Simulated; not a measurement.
# BaP2Zn2, r2SCAN: a self-consistent calculation at fixed positions

Program: an electronic-structure code (development build), plane waves with its own PAW datasets. The cell is strained, with displaced atoms. It was generated, and needn't be a real material.

## Input

Lengths are in Å, energies in eV and positions fractional. Keys for the starting density, mixing and convergence are left out.

```yaml
crystal:
  lattice:
    - [0.008829, 4.146536, 0.00902]
    - [4.065407, 0.008829, -0.00301]
    - [2.042072, 2.062838, -6.665167]
  atoms:
    - { symbol: Ba, position: [0.976053, 0.013249, 0.011361] }
    - { symbol: P, position: [0.316732, 0.351016, 0.315086] }
    - { symbol: P, position: [0.659402, 0.684682, 0.708398] }
    - { symbol: Zn, position: [0.758814, 0.251457, 0.52353] }
    - { symbol: Zn, position: [0.321833, 0.752148, 0.46834] }
kpoints:
  mp_grid: { grid: [5, 5, 3], shift: [0.0, 0.0, 0.0] }
magnetization:
  spin_polarized: false
scf:
  occupations: { method: fermi_dirac }
  lower_state_search: "off"
hamiltonian:
  pseudopotentials: { kind: paw }
  xc: r2scan
basis:
  ecutwfc: 500
```

## Result

- Free energy: -14137.6748 eV per cell, -2827.5350 eV per atom (its zero depends on the PAW datasets)
- Energy extrapolated to zero smearing: -14137.6702 eV per cell
- Valence electrons: 44
- k-points at the start of the run: 38
- Spin: not polarised

Electrons near each atom are the smooth valence density's integral over a sphere (radii in Å: Ba 1.40, P 1.39, Zn 1.40). The spheres may overlap, only waves up to 11 Å⁻¹ are summed, and the values aren't ionic charges.

| Atom | Electrons |
|---|---|
| Ba 1 | 7.31 |
| P 2 | 4.73 |
| P 3 | 4.61 |
| Zn 4 | 11.49 |
| Zn 5 | 11.48 |

Long-wave Fourier components of the smooth valence density, as the integral over the cell of the density times exp(-iG·r), in electrons:

| h k l | d, Å | Re | Im |
|---|---|---|---|
| 0 0 1 | 6.668 | -16.7 | -0.86 |
| 1 0 0 | 3.965 | -1.44 | 1.49 |
| 1 0 1 | 3.955 | 1.51 | 0.28 |
| 0 1 1 | 3.890 | 4.38 | 0.00 |
| 0 1 0 | 3.887 | 2.07 | -0.08 |
| 0 0 2 | 3.334 | 17.1 | 0.80 |
| 1 0 -1 | 3.039 | 13.0 | -0.41 |
| 1 0 2 | 3.026 | 9.32 | -0.71 |
| 0 1 2 | 3.002 | 0.88 | -1.89 |
| 0 1 -1 | 2.998 | 4.00 | -0.07 |
| 1 1 1 | 2.909 | -9.54 | 3.56 |
| 1 -1 0 | 2.897 | -9.31 | 5.32 |
| 1 1 0 | 2.668 | 16.2 | -3.79 |
| 1 1 2 | 2.664 | 17.6 | -3.46 |

This state isn't known to be the ground state.
